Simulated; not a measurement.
# LiN6B3Eu4, PBE: a self-consistent calculation at fixed positions

Program: an electronic-structure code (development build), plane waves with its own PAW datasets. The cell matches entry 8103448 of the Crystallography Open Database, at 1.019 times its volume per atom.

## Input

Lengths are in Å, energies in eV and positions fractional. Keys for the starting density, mixing and convergence are left out.

```yaml
crystal:
  lattice:
    - [-3.736331, 3.736331, 3.736331]
    - [3.736331, -3.736331, 3.736331]
    - [3.736331, 3.736331, -3.736331]
  atoms:
    - { symbol: Li, position: [0.0, 0.0, 0.0] }
    - { symbol: "N", position: [0.0, 0.316, 0.316] }
    - { symbol: "N", position: [0.316, 0.0, 0.316] }
    - { symbol: "N", position: [0.0, 0.684, 0.684] }
    - { symbol: "N", position: [0.684, 0.0, 0.684] }
    - { symbol: "N", position: [0.316, 0.316, 0.0] }
    - { symbol: "N", position: [0.684, 0.684, 0.0] }
    - { symbol: B, position: [0.0, 0.5, 0.5] }
    - { symbol: B, position: [0.5, 0.0, 0.5] }
    - { symbol: B, position: [0.5, 0.5, 0.0] }
    - { symbol: Eu, position: [0.5, 0.5, 0.5] }
    - { symbol: Eu, position: [0.5, 0.0, 0.0] }
    - { symbol: Eu, position: [0.0, 0.0, 0.5] }
    - { symbol: Eu, position: [0.0, 0.5, 0.0] }
kpoints:
  mp_grid: { grid: [4, 4, 4], shift: [0.0, 0.0, 0.0] }
magnetization:
  spin_polarized: false
scf:
  occupations: { method: fermi_dirac }
  lower_state_search: "off"
hamiltonian:
  pseudopotentials: { kind: paw }
  xc: pbe
basis:
  ecutwfc: 420
```

## Result

- Free energy: -38030.5100 eV per cell, -2716.4650 eV per atom (its zero depends on the PAW datasets)
- Energy extrapolated to zero smearing: -38028.8203 eV per cell
- Valence electrons: 110
- k-points at the start of the run: 8
- Spin: not polarised

Electrons near each atom are the smooth valence density's integral over a sphere (radii in Å: Li 1.40, N 1.02, B 1.15, Eu 1.40). The spheres may overlap, only waves up to 11 Å⁻¹ are summed, and the values aren't ionic charges.

| Atom | Electrons |
|---|---|
| Li 1 | 2.79 |
| N 2 | 5.02 |
| N 3 | 5.02 |
| N 4 | 5.02 |
| N 5 | 5.02 |
| N 6 | 5.02 |
| N 7 | 5.02 |
| B 8 | 4.17 |
| B 9 | 4.17 |
| B 10 | 4.17 |
| Eu 11 | 14.75 |
| Eu 12 | 14.75 |
| Eu 13 | 14.75 |
| Eu 14 | 14.75 |

Long-wave Fourier components of the smooth valence density, as its integral over the cell times exp(-iG·r), in electrons:

| h k l | d, Å | Re | Im |
|---|---|---|---|
| 1 0 -1 | 5.284 | 2.00 | 0.00 |
| 1 -1 0 | 5.284 | 2.00 | 0.00 |
| 0 0 1 | 5.284 | 2.00 | 0.00 |
| 0 1 0 | 5.284 | 2.00 | 0.00 |
| 0 1 -1 | 5.284 | 2.00 | 0.00 |
| 1 0 0 | 5.284 | 2.00 | 0.00 |
| 1 1 -1 | 3.736 | -28.0 | 0.00 |
| 1 -1 1 | 3.736 | -28.0 | 0.00 |
| 1 -1 -1 | 3.736 | -28.0 | 0.00 |
| 1 0 -2 | 3.051 | -10.0 | 0.00 |
| 1 -2 0 | 3.051 | -10.0 | 0.00 |
| 1 -2 1 | 3.051 | -10.0 | 0.00 |
| 2 0 -1 | 3.051 | -10.0 | 0.00 |
| 2 -1 0 | 3.051 | -10.0 | 0.00 |

This state isn't known to be the ground state.
